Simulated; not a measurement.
# V2Cl2O2, r2SCAN +U: a self-consistent calculation at fixed positions

Program: an electronic-structure code (development build), plane waves with its own PAW datasets. The cell is strained, with displaced atoms. It was generated, and needn't be a real material.

## Input

Lengths are in Å, energies in eV and positions fractional. Keys for the starting density, mixing and convergence are left out.

```yaml
crystal:
  lattice:
    - [3.74086, 0.010916, -0.025321]
    - [0.00953, 3.262715, -0.01058]
    - [-0.052987, -0.025361, 7.836318]
  atoms:
    - { symbol: V, position: [0.015173, 0.502502, 0.134585] }
    - { symbol: V, position: [0.483257, 0.011027, 0.902905] }
    - { symbol: Cl, position: [0.01756, 0.007256, 0.348803] }
    - { symbol: Cl, position: [0.44678, 0.479157, 0.676527] }
    - { symbol: O, position: [0.016504, 0.982059, 0.956403] }
    - { symbol: O, position: [0.526961, 0.493908, 0.042425] }
kpoints:
  mp_grid: { grid: [5, 6, 3], shift: [0.0, 0.0, 0.5] }
magnetization:
  spin_polarized: true
scf:
  occupations: { method: gaussian, width: 0.2732 }
hamiltonian:
  pseudopotentials: { kind: paw }
  xc: r2scan
  hubbard:
    projectors: all-electron-ortho-atomic
    sites: [{ species: V, l: d, u_eff: 2.43 }]
basis:
  ecutwfc: 500
```

## Result

- Free energy: -9143.1701 eV per cell, -1523.8617 eV per atom (its zero depends on the PAW datasets)
- Energy extrapolated to zero smearing: -9143.1684 eV per cell
- Valence electrons: 52
- k-points at the start of the run: 46
- Spin: collinear
- Total spin moment of the cell: about 4.0 μB

Electrons near each atom are the smooth valence density's integral over a sphere (radii in Å: V 1.40, Cl 1.28, O 0.95). The spheres may overlap, only waves up to 11 Å⁻¹ are summed, and the values aren't ionic charges. The spin moments are the program's own, from other spheres that don't overlap.

| Atom | Electrons | Spin moment, μB |
|---|---|---|
| V 1 | 12.39 | 1.57 |
| V 2 | 12.98 | 1.41 |
| Cl 3 | 6.31 | 0.00 |
| Cl 4 | 6.30 | 0.00 |
| O 5 | 5.85 | 0.00 |
| O 6 | 5.87 | -0.01 |

Long-wave Fourier components of the smooth valence density, as its integral over the cell times exp(-iG·r), in electrons:

| h k l | d, Å | Re | Im |
|---|---|---|---|
| 0 0 1 | 7.836 | 22.2 | -1.43 |
| 0 0 2 | 3.918 | 6.57 | 0.20 |
| 1 0 0 | 3.741 | 0.27 | -3.53 |
| 1 0 -1 | 3.393 | -3.07 | 15.7 |
| 1 0 1 | 3.358 | -0.85 | -16.0 |
| 0 1 0 | 3.263 | -0.01 | -0.82 |
| 0 1 -1 | 3.019 | 0.23 | -6.88 |
| 0 1 1 | 3.005 | 1.31 | 7.35 |
| 1 0 -2 | 2.724 | -3.05 | 6.25 |
| 1 0 2 | 2.687 | -2.66 | -4.69 |
| 0 0 3 | 2.612 | 3.12 | 1.72 |
| 0 1 -2 | 2.515 | 3.85 | -22.0 |
| 0 1 2 | 2.499 | 4.06 | 22.5 |
| 1 1 0 | 2.466 | -1.65 | 0.77 |

This state isn't known to be the ground state.
